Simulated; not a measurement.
# TeAg, PBE with spin-orbit coupling: a self-consistent calculation at fixed positions

Program: an electronic-structure code (development build), plane waves with its own PAW datasets. The cell is a known structure type with other elements put in, then strained and with its atoms displaced. It was generated, and needn't be a real material.

## Input

Lengths are in Å, energies in eV and positions fractional. Keys for the starting density, mixing and convergence are left out.

```yaml
crystal:
  lattice:
    - [0.064604, 3.252721, 3.320116]
    - [3.094694, 0.057656, 3.327064]
    - [3.09502, 3.259995, 0.057331]
  atoms:
    - { symbol: Te, position: [0.951645, 0.990862, 0.056379] }
    - { symbol: Ag, position: [0.494333, 0.527459, 0.454659] }
kpoints:
  mp_grid: { grid: [5, 5, 5], shift: [0.5, 0.5, 0.5] }
magnetization:
  noncollinear: true
  spin_orbit: true
scf:
  occupations: { method: fermi_dirac }
hamiltonian:
  pseudopotentials: { kind: paw_fr }
  xc: pbe
basis:
  ecutwfc: 420
```

## Result

- Free energy: -14575.1605 eV per cell, -7287.5802 eV per atom (its zero depends on the PAW datasets)
- Energy extrapolated to zero smearing: -14575.1318 eV per cell
- Valence electrons: 35
- k-points at the start of the run: 63
- Spin: spinor wavefunctions, with every site's spin moment under 0.01 μB

Electrons near each atom are the smooth valence density's integral over a sphere (radii in Å: Te 1.40, Ag 1.40). The spheres may overlap, only waves up to 11 Å⁻¹ are summed, and the values aren't ionic charges.

| Atom | Electrons |
|---|---|
| Te 1 | 13.93 |
| Ag 2 | 17.83 |

Long-wave Fourier components of the smooth valence density, as the integral over the cell of the density times exp(-iG·r), in electrons:

| h k l | d, Å | Re | Im |
|---|---|---|---|
| 1 1 1 | 3.753 | -3.19 | -2.06 |
| 0 0 1 | 3.666 | -3.47 | -7.82 |
| 0 1 0 | 3.664 | -3.16 | 3.08 |
| 1 0 0 | 3.651 | -3.85 | 2.76 |
| 1 1 0 | 3.294 | 22.7 | 1.70 |
| 1 0 1 | 3.227 | 22.4 | 3.69 |
| 0 1 1 | 3.062 | 21.8 | -1.30 |
| 2 1 1 | 2.323 | 16.8 | 4.04 |
| 0 1 -1 | 2.288 | 15.4 | -1.56 |
| 1 2 1 | 2.265 | 16.8 | 0.22 |
| 1 1 2 | 2.244 | 15.3 | 1.73 |
| 1 0 -1 | 2.220 | 14.7 | 1.80 |
| 1 -1 0 | 2.199 | 15.8 | 3.60 |
| 2 2 1 | 1.992 | -2.80 | 2.00 |

This state isn't known to be the ground state.
